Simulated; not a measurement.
# Zn6Ge3La2, r2SCAN: a self-consistent calculation at fixed positions

Program: an electronic-structure code (development build), plane waves with its own PAW datasets. The cell is strained, with displaced atoms. It was generated, and needn't be a real material.

## Input

Lengths are in Å, energies in eV and positions fractional. Keys for the starting density, mixing and convergence are left out.

```yaml
crystal:
  lattice:
    - [7.797147, -0.000455, -0.002737]
    - [-3.898968, 6.75019, -0.003844]
    - [-0.001473, -0.00324, 4.197214]
  atoms:
    - { symbol: Zn, position: [0.192173, 0.996025, 0.999282] }
    - { symbol: Zn, position: [0.810784, 0.814608, 0.9972] }
    - { symbol: Zn, position: [0.015869, 0.204425, 0.971852] }
    - { symbol: Ge, position: [0.373987, 0.998197, 0.455145] }
    - { symbol: Ge, position: [0.613976, 0.600781, 0.4879] }
    - { symbol: Ge, position: [0.018557, 0.391627, 0.506327] }
    - { symbol: La, position: [0.339909, 0.679375, 0.979835] }
    - { symbol: La, position: [0.651005, 0.343709, 0.034748] }
    - { symbol: Zn, position: [0.711639, 0.990294, 0.507438] }
    - { symbol: Zn, position: [0.299276, 0.265717, 0.509957] }
    - { symbol: Zn, position: [0.021702, 0.710507, 0.471998] }
kpoints:
  mp_grid: { grid: [3, 3, 4], shift: [0.0, 0.0, 0.5] }
magnetization:
  spin_polarized: false
scf:
  occupations: { method: fermi_dirac }
  lower_state_search: "off"
hamiltonian:
  pseudopotentials: { kind: paw }
  xc: r2scan
basis:
  ecutwfc: 500
```

## Result

- Free energy: -45396.7998 eV per cell, -4126.9818 eV per atom (its zero depends on the PAW datasets)
- Energy extrapolated to zero smearing: -45396.7685 eV per cell
- Valence electrons: 136
- k-points at the start of the run: 18
- Spin: not polarised

Electrons near each atom are the smooth valence density's integral over a sphere (radii in Å: Zn 1.40, Ge 1.40, La 1.40). The spheres may overlap, only waves up to 11 Å⁻¹ are summed, and the values aren't ionic charges.

| Atom | Electrons |
|---|---|
| Zn 1 | 11.43 |
| Zn 2 | 11.33 |
| Zn 3 | 11.32 |
| Ge 4 | 13.25 |
| Ge 5 | 13.10 |
| Ge 6 | 13.05 |
| La 7 | 8.22 |
| La 8 | 8.21 |
| Zn 9 | 11.08 |
| Zn 10 | 11.30 |
| Zn 11 | 11.25 |

Long-wave Fourier components of the smooth valence density, as its integral over the cell times exp(-iG·r), in electrons:

| h k l | d, Å | Re | Im |
|---|---|---|---|
| 1 -1 0 | 6.752 | 10.5 | -3.29 |
| 1 0 0 | 6.752 | 8.28 | -4.94 |
| 0 1 0 | 6.750 | 9.64 | 0.51 |
| 0 0 1 | 4.197 | -21.3 | -2.87 |
| 2 -1 0 | 3.899 | -20.9 | 20.1 |
| 1 -2 0 | 3.898 | -13.4 | -9.71 |
| 1 1 0 | 3.897 | -17.2 | -14.3 |
| 0 1 -1 | 3.567 | 8.33 | 1.49 |
| 1 0 -1 | 3.567 | 10.9 | -1.87 |
| 1 -1 1 | 3.565 | 4.16 | 4.22 |
| 1 -1 -1 | 3.564 | 18.8 | -1.66 |
| 1 0 1 | 3.562 | 10.7 | 4.65 |
| 0 1 1 | 3.562 | 13.9 | -0.42 |
| 2 -2 0 | 3.376 | -6.74 | -2.42 |

This state isn't known to be the ground state.
